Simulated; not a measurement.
# Li4O8W2, r2SCAN: a self-consistent calculation at fixed positions

Program: an electronic-structure code (development build), plane waves with its own PAW datasets. The cell matches entry 1527546 of the Crystallography Open Database, at 1.026 times its volume per atom.

## Input

Lengths are in Å, energies in eV and positions fractional. Keys for the starting density, mixing and convergence are left out.

```yaml
crystal:
  lattice:
    - [4.91865905, 3.00273721, 0.0]
    - [4.91865905, -3.00273721, 0.0]
    - [0.05098702, 0.0, -5.03691263]
  atoms:
    - { symbol: Li, position: [0.652, 0.946, 0.754] }
    - { symbol: Li, position: [0.054, 0.348, 0.746] }
    - { symbol: Li, position: [0.348, 0.054, 0.246] }
    - { symbol: Li, position: [0.946, 0.652, 0.254] }
    - { symbol: O, position: [0.2683, 0.9843, 0.8779] }
    - { symbol: O, position: [0.0157, 0.7317, 0.6221] }
    - { symbol: O, position: [0.7317, 0.0157, 0.1221] }
    - { symbol: O, position: [0.9843, 0.2683, 0.3779] }
    - { symbol: W, position: [0.32837, 0.67163, 0.75] }
    - { symbol: W, position: [0.67163, 0.32837, 0.25] }
    - { symbol: O, position: [0.4929, 0.2925, 0.5585] }
    - { symbol: O, position: [0.7075, 0.5071, 0.9415] }
    - { symbol: O, position: [0.5071, 0.7075, 0.4415] }
    - { symbol: O, position: [0.2925, 0.4929, 0.0585] }
kpoints:
  mp_grid: { grid: [4, 4, 4], shift: [0.5, 0.5, 0.5] }
magnetization:
  spin_polarized: false
scf:
  occupations: { method: fermi_dirac }
  lower_state_search: "off"
hamiltonian:
  pseudopotentials: { kind: paw }
  xc: r2scan
basis:
  ecutwfc: 500
```

## Result

- Free energy: -26176.7314 eV per cell, -1869.7665 eV per atom (its zero depends on the PAW datasets)
- Energy extrapolated to zero smearing: -26176.7314 eV per cell
- Valence electrons: 88
- k-points at the start of the run: 20
- Spin: not polarised

Electrons near each atom are the smooth valence density's integral over a sphere (radii in Å: Li 1.40, O 0.95, W 1.40). The spheres may overlap, only waves up to 11 Å⁻¹ are summed, and the values aren't ionic charges.

| Atom | Electrons |
|---|---|
| Li 1 | 3.22 |
| Li 2 | 3.22 |
| Li 3 | 3.22 |
| Li 4 | 3.22 |
| O 5 | 5.80 |
| O 6 | 5.80 |
| O 7 | 5.80 |
| O 8 | 5.80 |
| W 9 | 13.51 |
| W 10 | 13.51 |
| O 11 | 5.79 |
| O 12 | 5.79 |
| O 13 | 5.79 |
| O 14 | 5.79 |

Long-wave Fourier components of the smooth valence density, as the integral over the cell of the density times exp(-iG·r), in electrons:

| h k l | d, Å | Re | Im |
|---|---|---|---|
| 0 1 0 | 5.126 | -12.5 | 0.00 |
| 1 0 0 | 5.126 | -12.5 | 0.00 |
| 1 1 0 | 4.918 | 17.6 | 0.00 |
| 0 1 1 | 3.602 | -15.8 | 0.00 |
| 1 0 1 | 3.602 | 15.8 | 0.00 |
| 0 1 -1 | 3.583 | 18.3 | 0.00 |
| 1 0 -1 | 3.583 | -18.3 | 0.00 |
| 1 -1 0 | 3.003 | -8.28 | 0.00 |
| 1 2 0 | 2.878 | -11.6 | 0.00 |
| 2 1 0 | 2.878 | -11.6 | 0.00 |
| 1 -1 1 | 2.579 | 0.04 | 0.00 |
| 1 -1 -1 | 2.579 | -0.04 | 0.00 |
| 0 2 0 | 2.563 | -3.86 | 0.00 |
| 2 0 0 | 2.563 | -3.86 | 0.00 |

This state isn't known to be the ground state.
